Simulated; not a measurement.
# I2La2, PBEsol with spin-orbit coupling: a self-consistent calculation at fixed positions

Program: an electronic-structure code (development build), plane waves with its own PAW datasets. The cell matches entry 4343902 of the Crystallography Open Database, at 0.991 times its volume per atom.

## Input

Lengths are in Å, energies in eV and positions fractional. Keys for the starting density, mixing and convergence are left out.

```yaml
crystal:
  lattice:
    - [3.91673, 0.0, 0.0]
    - [-1.958365, 3.391991, 0.0]
    - [0.0, 0.0, 9.681178]
  atoms:
    - { symbol: I, position: [0.3333, 0.6667, 0.25] }
    - { symbol: I, position: [0.6666, 0.3333, 0.75] }
    - { symbol: La, position: [0.0, 0.0, 0.0] }
    - { symbol: La, position: [0.0, 0.0, 0.5] }
kpoints:
  mp_grid: { grid: [5, 5, 2], shift: [0.0, 0.0, 0.5] }
magnetization:
  noncollinear: true
  spin_orbit: true
scf:
  occupations: { method: fermi_dirac }
hamiltonian:
  pseudopotentials: { kind: paw_fr }
  xc: pbesol
basis:
  ecutwfc: 420
```

## Result

- Free energy: -27208.0883 eV per cell, -6802.0221 eV per atom (its zero depends on the PAW datasets)
- Energy extrapolated to zero smearing: -27208.0294 eV per cell
- Valence electrons: 56
- k-points at the start of the run: 9
- Spin: spinor wavefunctions, with every site's spin moment under 0.01 μB

Electrons near each atom are the smooth valence density's integral over a sphere (radii in Å: I 1.40, La 1.40). The spheres may overlap, only waves up to 11 Å⁻¹ are summed, and the values aren't ionic charges.

| Atom | Electrons |
|---|---|
| I 1 | 15.16 |
| I 2 | 15.16 |
| La 3 | 8.25 |
| La 4 | 8.25 |

Long-wave Fourier components of the smooth valence density, as its integral over the cell times exp(-iG·r), in electrons:

| h k l | d, Å | Re | Im |
|---|---|---|---|
| 0 0 2 | 4.841 | -12.8 | 0.00 |
| 0 1 0 | 3.392 | -1.61 | 0.00 |
| 1 0 0 | 3.392 | -1.61 | 0.00 |
| 1 -1 0 | 3.392 | -1.61 | 0.00 |
| 0 1 1 | 3.201 | 18.4 | 0.00 |
| 0 1 -1 | 3.201 | -18.4 | 0.00 |
| 1 0 1 | 3.201 | -18.4 | -0.01 |
| 1 0 -1 | 3.201 | 18.4 | 0.01 |
| 1 -1 1 | 3.201 | 18.4 | 0.01 |
| 1 -1 -1 | 3.201 | -18.4 | -0.01 |
| 0 1 2 | 2.778 | 16.3 | 0.00 |
| 0 1 -2 | 2.778 | 16.3 | 0.00 |
| 1 0 2 | 2.778 | 16.3 | 0.00 |
| 1 0 -2 | 2.778 | 16.3 | 0.00 |

This state isn't known to be the ground state.
